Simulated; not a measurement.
# Sn2Nb2Y, PBE: a self-consistent calculation at fixed positions

Program: an electronic-structure code (development build), plane waves with its own PAW datasets. The cell is a known structure type with other elements put in, at an estimated volume. It was generated, and needn't be a real material.

## Input

Lengths are in Å, energies in eV and positions fractional. Keys for the starting density, mixing and convergence are left out.

```yaml
crystal:
  lattice:
    - [0.0, 4.239318, 0.0]
    - [4.239318, 0.0, 0.0]
    - [2.119659, 2.119659, -5.648643]
  atoms:
    - { symbol: Sn, position: [0.375, 0.375, 0.25] }
    - { symbol: Sn, position: [0.625, 0.625, 0.75] }
    - { symbol: Nb, position: [0.75, 0.25, 0.5] }
    - { symbol: Nb, position: [0.25, 0.75, 0.5] }
    - { symbol: "Y", position: [0.0, 0.0, 0.0] }
kpoints:
  mp_grid: { grid: [5, 5, 3], shift: [0.5, 0.5, 0.5] }
magnetization:
  spin_polarized: false
scf:
  occupations: { method: fermi_dirac }
  lower_state_search: "off"
hamiltonian:
  pseudopotentials: { kind: paw }
  xc: pbe
basis:
  ecutwfc: 420
```

## Result

- Free energy: -25000.0593 eV per cell, -5000.0119 eV per atom (its zero depends on the PAW datasets)
- Energy extrapolated to zero smearing: -25000.0142 eV per cell
- Valence electrons: 65
- k-points at the start of the run: 24
- Spin: not polarised

Electrons near each atom are the smooth valence density's integral over a sphere (radii in Å: Sn 1.40, Nb 1.40, Y 1.40). The spheres may overlap, only waves up to 11 Å⁻¹ are summed, and the values aren't ionic charges.

| Atom | Electrons |
|---|---|
| Sn 1 | 12.94 |
| Sn 2 | 12.94 |
| Nb 3 | 11.75 |
| Nb 4 | 11.75 |
| Y 5 | 8.82 |

Long-wave Fourier components of the smooth valence density, as its integral over the cell times exp(-iG·r), in electrons:

| h k l | d, Å | Re | Im |
|---|---|---|---|
| 0 0 1 | 5.649 | -12.8 | 0.00 |
| 0 1 0 | 3.969 | -7.30 | 0.00 |
| 0 1 1 | 3.969 | -7.30 | 0.00 |
| 1 0 0 | 3.969 | -7.30 | 0.00 |
| 1 0 1 | 3.969 | -7.30 | 0.00 |
| 1 1 1 | 2.998 | 7.93 | 0.00 |
| 1 -1 0 | 2.998 | 7.93 | 0.00 |
| 0 0 2 | 2.824 | 1.90 | 0.00 |
| 0 1 2 | 2.815 | 15.7 | 0.00 |
| 0 1 -1 | 2.815 | 15.8 | 0.00 |
| 1 0 2 | 2.815 | 15.7 | 0.00 |
| 1 0 -1 | 2.815 | 15.8 | 0.00 |
| 1 1 0 | 2.648 | 16.1 | 0.00 |
| 1 1 2 | 2.648 | 16.1 | 0.00 |

This state isn't known to be the ground state.
